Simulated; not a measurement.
# SiH2, r2SCAN: a self-consistent calculation at fixed positions

Program: an electronic-structure code (development build), plane waves with its own PAW datasets. The system is an isolated atom, molecule or cluster in a periodic box.

## Input

Lengths are in Å, energies in eV and positions fractional. Keys for the starting density, mixing and convergence are left out.

```yaml
crystal:
  lattice:
    - [9.451992, 0.0, 0.0]
    - [0.0, 9.451992, 0.0]
    - [0.0, 0.0, 9.451992]
  atoms:
    - { symbol: Si, position: [0.5, 0.5, 0.5] }
    - { symbol: H, position: [0.621545394, 0.5, 0.584319749] }
    - { symbol: H, position: [0.378454606, 0.5, 0.584319749] }
kpoints:
  mp_grid: { grid: [1, 1, 1], shift: [0.0, 0.0, 0.0] }
magnetization:
  spin_polarized: false
scf:
  occupations: { method: fermi_dirac, width: 0.0471 }
  lower_state_search: "off"
hamiltonian:
  pseudopotentials: { kind: paw }
  xc: r2scan
basis:
  ecutwfc: 500
```

## Result

- Free energy: -667.5747 eV per cell, -222.5249 eV per atom (its zero depends on the PAW datasets)
- Energy extrapolated to zero smearing: -667.5747 eV per cell
- Valence electrons: 6
- k-points at the start of the run: 1
- Spin: not polarised

Electrons near each atom are the smooth valence density's integral over a sphere (radii in Å: Si 1.40, H 0.66). The spheres may overlap, only waves up to 11 Å⁻¹ are summed, and the values aren't ionic charges.

| Atom | Electrons |
|---|---|
| Si 1 | 3.46 |
| H 2 | 0.79 |
| H 3 | 0.79 |

Long-wave Fourier components of the smooth valence density, as its integral over the cell times exp(-iG·r), in electrons:

| h k l | d, Å | Re | Im |
|---|---|---|---|
| 0 0 1 | 9.452 | -5.02 | 0.84 |
| 0 1 0 | 9.452 | -5.53 | 0.00 |
| 1 0 0 | 9.452 | -4.86 | 0.00 |
| 0 1 1 | 6.684 | 4.63 | -0.85 |
| 0 1 -1 | 6.684 | 4.63 | 0.85 |
| 1 0 1 | 6.684 | 4.08 | -0.54 |
| 1 0 -1 | 6.684 | 4.08 | 0.54 |
| 1 1 0 | 6.684 | 4.47 | 0.00 |
| 1 -1 0 | 6.684 | 4.47 | 0.00 |
| 1 1 1 | 5.457 | -3.76 | 0.56 |
| 1 1 -1 | 5.457 | -3.76 | -0.56 |
| 1 -1 1 | 5.457 | -3.76 | 0.56 |
| 1 -1 -1 | 5.457 | -3.76 | -0.56 |
| 0 0 2 | 4.726 | 2.83 | -1.33 |

This state isn't known to be the ground state.
